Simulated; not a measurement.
# B4Cu3, LDA with spin-orbit coupling: a self-consistent calculation at fixed positions

Program: an electronic-structure code (development build), plane waves with its own PAW datasets. The cell is a known structure type with other elements put in, at an estimated volume. It was generated, and needn't be a real material.

## Input

Lengths are in Å, energies in eV and positions fractional. Keys for the starting density, mixing and convergence are left out.

```yaml
crystal:
  lattice:
    - [0.0, 0.0, 3.031337]
    - [3.076005, 0.0, 0.0]
    - [1.538002, 6.690057, -1.515668]
  atoms:
    - { symbol: B, position: [0.942, 0.558, 0.884] }
    - { symbol: B, position: [0.058, 0.442, 0.116] }
    - { symbol: Cu, position: [0.5, 0.0, 0.0], spin: 1, spin_axis: [0.21878, 0.95166, -0.2156] }
    - { symbol: Cu, position: [0.185, 0.815, 0.37], spin: 1, spin_axis: [0.21878, 0.95166, -0.2156] }
    - { symbol: Cu, position: [0.815, 0.185, 0.63], spin: 1, spin_axis: [0.21878, 0.95166, -0.2156] }
    - { symbol: B, position: [0.372, 0.628, 0.744] }
    - { symbol: B, position: [0.628, 0.372, 0.256] }
kpoints:
  mp_grid: { grid: [6, 6, 3], shift: [0.0, 0.0, 0.0] }
magnetization:
  noncollinear: true
  spin_orbit: true
scf:
  occupations: { method: fermi_dirac }
hamiltonian:
  pseudopotentials: { kind: paw_fr }
  xc: lda
basis:
  ecutwfc: 420
```

## Result

- Free energy: -20264.0525 eV per cell, -2894.8646 eV per atom (its zero depends on the PAW datasets)
- Energy extrapolated to zero smearing: -20264.0217 eV per cell
- Valence electrons: 69
- k-points at the start of the run: 56
- Spin: spinor wavefunctions, with every site's spin moment under 0.01 μB

Electrons near each atom are the smooth valence density's integral over a sphere (radii in Å: B 1.15, Cu 1.40). The spheres may overlap, only waves up to 11 Å⁻¹ are summed, and the values aren't ionic charges.

| Atom | Electrons |
|---|---|
| B 1 | 3.49 |
| B 2 | 3.49 |
| Cu 3 | 19.12 |
| Cu 4 | 18.75 |
| Cu 5 | 18.75 |
| B 6 | 3.01 |
| B 7 | 3.01 |

Long-wave Fourier components of the smooth valence density, as its integral over the cell times exp(-iG·r), in electrons:

| h k l | d, Å | Re | Im |
|---|---|---|---|
| 0 0 1 | 6.690 | -2.94 | 0.00 |
| 0 0 2 | 3.345 | 10.5 | 0.00 |
| 0 1 0 | 2.998 | 21.4 | 0.00 |
| 0 1 1 | 2.998 | 21.4 | 0.00 |
| 1 0 0 | 2.956 | -2.23 | 0.00 |
| 1 0 -1 | 2.956 | -2.23 | 0.00 |
| 0 1 -1 | 2.532 | -11.3 | 0.00 |
| 0 1 2 | 2.532 | -11.3 | 0.00 |
| 1 0 1 | 2.507 | -35.8 | 0.00 |
| 1 0 -2 | 2.507 | -35.8 | 0.00 |
| 0 0 3 | 2.230 | 30.4 | 0.00 |
| 1 1 0 | 2.159 | 11.8 | 0.00 |
| 1 -1 -1 | 2.159 | 11.8 | 0.00 |
| 1 -1 0 | 2.055 | -28.4 | 0.00 |

This state isn't known to be the ground state.
